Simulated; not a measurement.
# Ba2Mn2P2Cl2, PBE: a self-consistent calculation at fixed positions

Program: an electronic-structure code (development build), plane waves with its own PAW datasets. The cell is a known structure type with other elements put in, then strained and with its atoms displaced. It was generated, and needn't be a real material.

## Input

Lengths are in Å, energies in eV and positions fractional. Keys for the starting density, mixing and convergence are left out.

```yaml
crystal:
  lattice:
    - [4.353617, -0.035995, -0.010791]
    - [-0.035995, 4.279815, -0.007161]
    - [-0.024541, -0.016285, 9.724001]
  atoms:
    - { symbol: Ba, position: [0.25734, 0.256132, 0.315294] }
    - { symbol: Ba, position: [0.766625, 0.750458, 0.677186] }
    - { symbol: Mn, position: [0.232742, 0.736654, 0.995798] }
    - { symbol: Mn, position: [0.743105, 0.237969, 0.000751] }
    - { symbol: P, position: [0.769037, 0.743887, 0.139414] }
    - { symbol: P, position: [0.241525, 0.244305, 0.85692] }
    - { symbol: Cl, position: [0.268614, 0.737926, 0.507678] }
    - { symbol: Cl, position: [0.747778, 0.249995, 0.499414] }
kpoints:
  mp_grid: { grid: [4, 4, 2], shift: [0.0, 0.5, 0.0] }
magnetization:
  spin_polarized: false
scf:
  occupations: { method: cold, width: 0.2429 }
  lower_state_search: "off"
hamiltonian:
  pseudopotentials: { kind: paw }
  xc: pbe
basis:
  ecutwfc: 420
```

## Result

- Free energy: -23373.3485 eV per cell, -2921.6686 eV per atom (its zero depends on the PAW datasets)
- Energy extrapolated to zero smearing: -23373.3465 eV per cell
- Valence electrons: 74
- k-points at the start of the run: 16
- Spin: not polarised

Electrons near each atom are the smooth valence density's integral over a sphere (radii in Å: Ba 1.40, Mn 1.40, P 1.39, Cl 1.28). The spheres may overlap, only waves up to 11 Å⁻¹ are summed, and the values aren't ionic charges.

| Atom | Electrons |
|---|---|
| Ba 1 | 7.45 |
| Ba 2 | 7.50 |
| Mn 3 | 14.24 |
| Mn 4 | 14.22 |
| P 5 | 4.43 |
| P 6 | 4.41 |
| Cl 7 | 6.43 |
| Cl 8 | 6.43 |

Long-wave Fourier components of the smooth valence density, as its integral over the cell times exp(-iG·r), in electrons:

| h k l | d, Å | Re | Im |
|---|---|---|---|
| 0 0 1 | 9.724 | 14.1 | 0.51 |
| 0 0 2 | 4.862 | 27.0 | -0.38 |
| 1 0 0 | 4.353 | 1.04 | 0.07 |
| 0 1 0 | 4.279 | -0.69 | 0.00 |
| 1 0 -1 | 3.981 | 5.95 | -0.73 |
| 1 0 1 | 3.966 | -2.77 | 0.43 |
| 0 1 -1 | 3.922 | 5.88 | -0.48 |
| 0 1 1 | 3.912 | -5.22 | 0.14 |
| 1 0 -2 | 3.251 | -10.3 | 0.97 |
| 0 0 3 | 3.241 | 17.6 | 1.63 |
| 1 0 2 | 3.235 | 10.2 | 0.00 |
| 0 1 -2 | 3.218 | -9.94 | 0.30 |
| 0 1 2 | 3.207 | 9.30 | 0.30 |
| 1 -1 0 | 3.078 | -17.4 | 0.07 |

This state isn't known to be the ground state.
